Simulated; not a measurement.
# Hf4O8, r2SCAN: a self-consistent calculation at fixed positions

Program: an electronic-structure code (development build), plane waves with its own PAW datasets. The cell is strained, with displaced atoms. It was generated, and needn't be a real material.

## Input

Lengths are in Å, energies in eV and positions fractional. Keys for the starting density, mixing and convergence are left out.

```yaml
crystal:
  lattice:
    - [4.949181, 0.083802, 0.092787]
    - [0.08473, 5.192423, 0.02397]
    - [-0.722423, 0.010386, 5.182483]
  atoms:
    - { symbol: Hf, position: [0.273772, 0.03764, 0.207642] }
    - { symbol: Hf, position: [0.727088, 0.539644, 0.294765] }
    - { symbol: Hf, position: [0.726693, 0.953057, 0.797725] }
    - { symbol: Hf, position: [0.275949, 0.457444, 0.700975] }
    - { symbol: O, position: [0.067398, 0.343047, 0.331369] }
    - { symbol: O, position: [0.91989, 0.841836, 0.159606] }
    - { symbol: O, position: [0.926008, 0.663151, 0.671504] }
    - { symbol: O, position: [0.074629, 0.14805, 0.830962] }
    - { symbol: O, position: [0.453937, 0.746707, 0.489673] }
    - { symbol: O, position: [0.55308, 0.24726, 0.013525] }
    - { symbol: O, position: [0.555067, 0.248228, 0.513382] }
    - { symbol: O, position: [0.446364, 0.746327, 0.978753] }
kpoints:
  mp_grid: { grid: [4, 4, 4], shift: [0.0, 0.0, 0.5] }
magnetization:
  spin_polarized: false
scf:
  occupations: { method: fermi_dirac, width: 0.1148 }
  lower_state_search: "off"
hamiltonian:
  pseudopotentials: { kind: paw }
  xc: r2scan
total_charge: 2
basis:
  ecutwfc: 500
```

## Result

- Free energy: -67532.9371 eV per cell, -5627.7448 eV per atom (its zero depends on the PAW datasets)
- Energy extrapolated to zero smearing: -67532.7449 eV per cell
- Valence electrons: 150
- k-points at the start of the run: 32
- Spin: not polarised

Electrons near each atom are the smooth valence density's integral over a sphere (radii in Å: Hf 1.40, O 0.95). The spheres may overlap, only waves up to 11 Å⁻¹ are summed, and the values aren't ionic charges.

| Atom | Electrons |
|---|---|
| Hf 1 | 24.18 |
| Hf 2 | 24.34 |
| Hf 3 | 24.44 |
| Hf 4 | 24.24 |
| O 5 | 5.82 |
| O 6 | 5.77 |
| O 7 | 5.81 |
| O 8 | 5.73 |
| O 9 | 5.78 |
| O 10 | 5.75 |
| O 11 | 5.77 |
| O 12 | 5.76 |

Long-wave Fourier components of the smooth valence density, as its integral over the cell times exp(-iG·r), in electrons:

| h k l | d, Å | Re | Im |
|---|---|---|---|
| 0 0 1 | 5.195 | -0.19 | 0.22 |
| 0 1 0 | 5.190 | 0.21 | 1.18 |
| 1 0 0 | 4.912 | -14.1 | 0.76 |
| 1 0 -1 | 3.804 | 0.21 | 1.39 |
| 0 1 1 | 3.687 | 25.9 | 1.22 |
| 0 1 -1 | 3.656 | 27.8 | 0.77 |
| 1 1 0 | 3.630 | -20.2 | -0.32 |
| 1 -1 0 | 3.509 | 20.9 | -0.37 |
| 1 0 1 | 3.373 | 0.57 | 0.53 |
| 1 1 -1 | 3.098 | 62.4 | 0.69 |
| 1 -1 -1 | 3.039 | 61.4 | -2.02 |
| 1 1 1 | 2.866 | -56.5 | 0.12 |
| 1 -1 1 | 2.792 | -55.1 | 1.67 |
| 0 0 2 | 2.598 | -44.8 | 0.29 |

This state isn't known to be the ground state.
